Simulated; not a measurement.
# Ca3V2O8, LDA: a self-consistent calculation at fixed positions

Program: an electronic-structure code (development build), plane waves with its own PAW datasets. The cell is strained, with displaced atoms. It was generated, and needn't be a real material.

## Input

Lengths are in Å, energies in eV and positions fractional. Keys for the starting density, mixing and convergence are left out.

```yaml
crystal:
  lattice:
    - [4.74079526, 2.66520586, 0.11328939]
    - [4.7648605, -2.70804724, 0.06361545]
    - [3.03443858, -0.0718305, -6.16418096]
  atoms:
    - { symbol: Ca, position: [0.99427756, 0.00227618, 0.00075855] }
    - { symbol: Ca, position: [0.80121461, 0.80278194, 0.59739931] }
    - { symbol: Ca, position: [0.20072333, 0.18997595, 0.4030097] }
    - { symbol: V, position: [0.59455001, 0.59659958, 0.21527623] }
    - { symbol: V, position: [0.40869671, 0.40131535, 0.78779106] }
    - { symbol: O, position: [0.73728367, 0.73523342, 0.28910985] }
    - { symbol: O, position: [0.26547532, 0.26573173, 0.70835449] }
    - { symbol: O, position: [0.67380082, 0.67415839, 0.95702019] }
    - { symbol: O, position: [0.32397784, 0.32832556, 0.04222117] }
    - { symbol: O, position: [0.79704598, 0.24167138, 0.69076533] }
    - { symbol: O, position: [0.75367781, 0.20898507, 0.30662814] }
    - { symbol: O, position: [0.21268911, 0.74973093, 0.30861905] }
    - { symbol: O, position: [0.24798986, 0.78484421, 0.69551633] }
kpoints:
  mp_grid: { grid: [4, 4, 3], shift: [0.0, 0.0, 0.0] }
magnetization:
  spin_polarized: false
scf:
  occupations: { method: fermi_dirac }
  lower_state_search: "off"
hamiltonian:
  pseudopotentials: { kind: paw }
  xc: lda
basis:
  ecutwfc: 420
```

## Result

- Free energy: -15497.5472 eV per cell, -1192.1190 eV per atom (its zero depends on the PAW datasets)
- Energy extrapolated to zero smearing: -15497.5472 eV per cell
- Valence electrons: 104
- k-points at the start of the run: 26
- Spin: not polarised

Electrons near each atom are the smooth valence density's integral over a sphere (radii in Å: Ca 1.40, V 1.40, O 0.95). The spheres may overlap, only waves up to 11 Å⁻¹ are summed, and the values aren't ionic charges.

| Atom | Electrons |
|---|---|
| Ca 1 | 8.53 |
| Ca 2 | 8.56 |
| Ca 3 | 8.56 |
| V 4 | 15.39 |
| V 5 | 15.40 |
| O 6 | 5.79 |
| O 7 | 5.77 |
| O 8 | 5.78 |
| O 9 | 5.81 |
| O 10 | 5.68 |
| O 11 | 5.68 |
| O 12 | 5.69 |
| O 13 | 5.69 |

Long-wave Fourier components of the smooth valence density, as its integral over the cell times exp(-iG·r), in electrons:

| h k l | d, Å | Re | Im |
|---|---|---|---|
| 0 0 1 | 6.219 | -0.15 | -0.04 |
| 1 1 1 | 4.559 | -11.0 | 0.39 |
| 0 1 0 | 4.557 | -7.46 | -0.01 |
| 1 0 0 | 4.557 | -7.94 | 0.31 |
| 1 1 0 | 4.303 | 7.53 | 0.18 |
| 0 1 1 | 4.188 | 5.35 | -0.16 |
| 1 0 1 | 4.108 | 5.28 | 0.28 |
| 1 0 -1 | 3.357 | -15.5 | 0.12 |
| 0 1 -1 | 3.315 | -15.9 | -0.08 |
| 1 1 2 | 3.263 | -11.5 | 0.44 |
| 0 0 2 | 3.109 | -19.4 | 0.20 |
| 1 1 -1 | 2.993 | 19.8 | 0.32 |
| 0 1 2 | 2.916 | 19.1 | -0.29 |
| 1 0 2 | 2.862 | 19.3 | -0.53 |

This state isn't known to be the ground state.
